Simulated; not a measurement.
# Fe2Cs2Se4, PBE with spin-orbit coupling: a self-consistent calculation at fixed positions

Program: an electronic-structure code (development build), plane waves with its own PAW datasets. The cell is a known structure type with other elements put in, then strained and with its atoms displaced. It was generated, and needn't be a real material.

## Input

Lengths are in Å, energies in eV and positions fractional. Keys for the starting density, mixing and convergence are left out.

```yaml
crystal:
  lattice:
    - [3.697358, 5.970533, 0.167842]
    - [3.683308, -5.961877, -0.054217]
    - [1.999312, -0.092913, -5.339495]
  atoms:
    - { symbol: Fe, position: [0.000893, 0.995805, 0.743345] }
    - { symbol: Fe, position: [0.010263, 0.030189, 0.222576] }
    - { symbol: Cs, position: [0.351915, 0.610012, 0.772544] }
    - { symbol: Cs, position: [0.608512, 0.327836, 0.239469] }
    - { symbol: Se, position: [0.28676, 0.097639, 0.906757] }
    - { symbol: Se, position: [0.927138, 0.715504, 0.600253] }
    - { symbol: Se, position: [0.704049, 0.905626, 0.071473] }
    - { symbol: Se, position: [0.045217, 0.261458, 0.418367] }
kpoints:
  mp_grid: { grid: [3, 3, 4], shift: [0.5, 0.0, 0.5] }
magnetization:
  noncollinear: true
  spin_orbit: true
scf:
  occupations: { method: fermi_dirac }
hamiltonian:
  pseudopotentials: { kind: paw_fr }
  xc: pbe
total_charge: 1
basis:
  ecutwfc: 420
```

## Result

- Free energy: -42199.9099 eV per cell, -5274.9887 eV per atom (its zero depends on the PAW datasets)
- Energy extrapolated to zero smearing: -42199.7600 eV per cell
- Valence electrons: 113
- k-points at the start of the run: 18
- Spin: spinor wavefunctions, with every site's spin moment under 0.01 μB

Electrons near each atom are the smooth valence density's integral over a sphere (radii in Å: Fe 1.40, Cs 1.40, Se 1.40). The spheres may overlap, only waves up to 11 Å⁻¹ are summed, and the values aren't ionic charges.

| Atom | Electrons |
|---|---|
| Fe 1 | 16.22 |
| Fe 2 | 16.09 |
| Cs 3 | 6.70 |
| Cs 4 | 6.69 |
| Se 5 | 15.15 |
| Se 6 | 15.03 |
| Se 7 | 15.01 |
| Se 8 | 15.27 |

Long-wave Fourier components of the smooth valence density, as its integral over the cell times exp(-iG·r), in electrons:

| h k l | d, Å | Re | Im |
|---|---|---|---|
| 1 0 0 | 6.044 | 39.3 | -0.03 |
| 0 1 0 | 5.968 | 40.1 | -4.46 |
| 1 -1 0 | 5.963 | 43.4 | 1.91 |
| 0 0 1 | 5.367 | 3.91 | 3.20 |
| 0 1 1 | 4.788 | 5.28 | -0.14 |
| 1 0 1 | 4.704 | -11.5 | 0.61 |
| 1 -1 -1 | 4.063 | -13.6 | -1.46 |
| 1 -1 1 | 3.919 | 22.0 | 3.26 |
| 1 0 -1 | 3.558 | -34.7 | -2.71 |
| 1 1 1 | 3.504 | -9.79 | -0.41 |
| 0 1 -1 | 3.493 | 35.3 | 1.67 |
| 1 1 0 | 3.476 | 2.00 | -2.59 |
| 2 -1 0 | 3.473 | 20.4 | 0.37 |
| 1 -2 0 | 3.429 | 25.6 | 3.73 |

A later search on this cell and these settings reached a state 75 meV per atom lower, so the state above isn't the ground state.
